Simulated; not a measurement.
# Y2As4Cu2C2H4Cl2F2, PBE: a self-consistent calculation at fixed positions

Program: an electronic-structure code (development build), plane waves with its own PAW datasets. The cell is a stack of two films. It was generated, and needn't be a real material.

## Input

Lengths are in Å, energies in eV and positions fractional. Keys for the starting density, mixing and convergence are left out.

```yaml
crystal:
  lattice:
    - [9.954335, 0.068038, -0.174334]
    - [-0.028059, -4.184229, -0.09772]
    - [-0.140932, 0.191551, 8.223035]
  atoms:
    - { symbol: "Y", position: [0.26886, 0.843198, 0.131796] }
    - { symbol: "Y", position: [0.795334, 0.327102, 0.353439] }
    - { symbol: As, position: [0.035543, 0.842739, 0.372934] }
    - { symbol: As, position: [0.03164, 0.339902, 0.127522] }
    - { symbol: As, position: [0.383009, 0.339495, 0.358781] }
    - { symbol: As, position: [0.682603, 0.853745, 0.122067] }
    - { symbol: Cu, position: [0.532871, 0.835476, 0.366608] }
    - { symbol: Cu, position: [0.525181, 0.333884, 0.112289] }
    - { symbol: C, position: [0.118323, 0.880347, 0.757161] }
    - { symbol: C, position: [0.483593, 0.366367, 0.712182] }
    - { symbol: H, position: [0.132177, 0.61141, 0.695799] }
    - { symbol: H, position: [0.468959, 0.128194, 0.757452] }
    - { symbol: H, position: [0.177344, 0.949332, 0.889003] }
    - { symbol: H, position: [0.43393, 0.425468, 0.600367] }
    - { symbol: Cl, position: [0.946026, 0.017212, 0.747171] }
    - { symbol: Cl, position: [0.660303, 0.504377, 0.726556] }
    - { symbol: F, position: [0.209234, 0.068888, 0.647067] }
    - { symbol: F, position: [0.404248, 0.525955, 0.829611] }
kpoints:
  mp_grid: { grid: [2, 4, 3], shift: [0.5, 0.0, 0.5] }
magnetization:
  spin_polarized: false
scf:
  occupations: { method: fermi_dirac }
  lower_state_search: "off"
hamiltonian:
  pseudopotentials: { kind: paw }
  xc: pbe
basis:
  ecutwfc: 420
```

## Result

- Free energy: -44711.9977 eV per cell, -2483.9999 eV per atom (its zero depends on the PAW datasets)
- Energy extrapolated to zero smearing: -44711.9045 eV per cell
- Valence electrons: 160
- k-points at the start of the run: 12
- Spin: not polarised

Electrons near each atom are the smooth valence density's integral over a sphere (radii in Å: Y 1.40, As 1.40, Cu 1.40, C 1.06, H 0.66, Cl 1.28, F 0.96). The spheres may overlap, only waves up to 11 Å⁻¹ are summed, and the values aren't ionic charges.

| Atom | Electrons |
|---|---|
| Y 1 | 8.78 |
| Y 2 | 8.73 |
| As 3 | 13.78 |
| As 4 | 13.79 |
| As 5 | 14.06 |
| As 6 | 13.97 |
| Cu 7 | 18.38 |
| Cu 8 | 18.35 |
| C 9 | 4.00 |
| C 10 | 4.55 |
| H 11 | 0.71 |
| H 12 | 0.88 |
| H 13 | 0.75 |
| H 14 | 0.92 |
| Cl 15 | 6.26 |
| Cl 16 | 6.26 |
| F 17 | 6.68 |
| F 18 | 6.79 |

Long-wave Fourier components of the smooth valence density, as its integral over the cell times exp(-iG·r), in electrons:

| h k l | d, Å | Re | Im |
|---|---|---|---|
| 1 0 0 | 9.949 | -26.1 | -3.99 |
| 0 0 1 | 8.213 | 0.75 | -47.3 |
| 1 0 -1 | 6.446 | -11.0 | -8.60 |
| 1 0 1 | 6.227 | 4.72 | 18.3 |
| 2 0 0 | 4.974 | 36.3 | -15.1 |
| 2 0 -1 | 4.323 | 3.91 | 9.22 |
| 2 0 1 | 4.190 | -8.92 | -29.5 |
| 0 1 0 | 4.181 | 1.52 | -3.52 |
| 0 0 2 | 4.106 | -25.1 | -4.09 |
| 1 -1 0 | 3.874 | 21.5 | -5.18 |
| 1 0 -2 | 3.844 | -2.79 | 5.72 |
| 1 1 0 | 3.834 | 11.6 | 2.79 |
| 0 1 -1 | 3.798 | -11.9 | -8.61 |
| 1 0 2 | 3.749 | 4.05 | -2.31 |

This state isn't known to be the ground state.
